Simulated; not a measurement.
# O7SrNb2Li2, PBE: a self-consistent calculation at fixed positions

Program: an electronic-structure code (development build), plane waves with its own PAW datasets. The cell is disordered. It was generated, and needn't be a real material.

## Input

Lengths are in Å, energies in eV and positions fractional. Keys for the starting density, mixing and convergence are left out.

```yaml
crystal:
  lattice:
    - [4.932082, 0.128679, 0.093315]
    - [0.612992, 4.662652, -0.656415]
    - [-0.13532, 0.324481, 6.582197]
  atoms:
    - { symbol: O, position: [0.33649, 0.655755, 0.569362] }
    - { symbol: O, position: [0.088563, 0.78668, 0.802938] }
    - { symbol: Sr, position: [0.891556, 0.293886, 0.258383] }
    - { symbol: O, position: [0.82826, 0.005194, 0.930831] }
    - { symbol: Nb, position: [0.466121, 0.525123, 0.938856] }
    - { symbol: Nb, position: [0.998952, 0.316114, 0.726643] }
    - { symbol: Li, position: [0.503465, 0.991673, 0.7301] }
    - { symbol: Li, position: [0.921719, 0.816985, 0.513534] }
    - { symbol: O, position: [0.331016, 0.527609, 0.281082] }
    - { symbol: O, position: [0.060409, 0.763148, 0.208186] }
    - { symbol: O, position: [0.895639, 0.663711, 0.995316] }
    - { symbol: O, position: [0.501499, 0.310468, 0.526406] }
kpoints:
  mp_grid: { grid: [4, 4, 3], shift: [0.5, 0.0, 0.0] }
magnetization:
  spin_polarized: false
scf:
  occupations: { method: fermi_dirac }
  lower_state_search: "off"
hamiltonian:
  pseudopotentials: { kind: paw }
  xc: pbe
basis:
  ecutwfc: 420
```

## Result

- Free energy: -17011.7495 eV per cell, -1417.6458 eV per atom (its zero depends on the PAW datasets)
- Energy extrapolated to zero smearing: -17011.6350 eV per cell
- Valence electrons: 84
- k-points at the start of the run: 24
- Spin: not polarised

Electrons near each atom are the smooth valence density's integral over a sphere (radii in Å: O 0.95, Sr 1.40, Nb 1.40, Li 1.40). The spheres may overlap, only waves up to 11 Å⁻¹ are summed, and the values aren't ionic charges.

| Atom | Electrons |
|---|---|
| O 1 | 5.45 |
| O 2 | 5.57 |
| Sr 3 | 8.19 |
| O 4 | 5.57 |
| Nb 5 | 11.09 |
| Nb 6 | 11.21 |
| Li 7 | 3.21 |
| Li 8 | 3.09 |
| O 9 | 5.46 |
| O 10 | 5.53 |
| O 11 | 5.59 |
| O 12 | 5.44 |

Long-wave Fourier components of the smooth valence density, as its integral over the cell times exp(-iG·r), in electrons:

| h k l | d, Å | Re | Im |
|---|---|---|---|
| 0 0 1 | 6.563 | 7.56 | 9.96 |
| 1 0 0 | 4.877 | 10.9 | -2.45 |
| 0 1 0 | 4.673 | -17.9 | 3.12 |
| 0 1 -1 | 3.986 | -2.01 | 5.04 |
| 1 0 1 | 3.941 | 6.13 | 7.19 |
| 1 0 -1 | 3.889 | 5.07 | 7.80 |
| 1 1 0 | 3.665 | 18.2 | 11.8 |
| 0 1 1 | 3.649 | 0.77 | 11.1 |
| 1 1 -1 | 3.289 | -3.27 | 4.81 |
| 0 0 2 | 3.281 | -3.95 | 3.93 |
| 1 -1 0 | 3.143 | 0.06 | 5.84 |
| 1 1 1 | 3.118 | 3.67 | -0.89 |
| 1 -1 1 | 2.917 | 3.60 | -0.73 |
| 0 1 -2 | 2.812 | -0.56 | 6.43 |

This state isn't known to be the ground state.
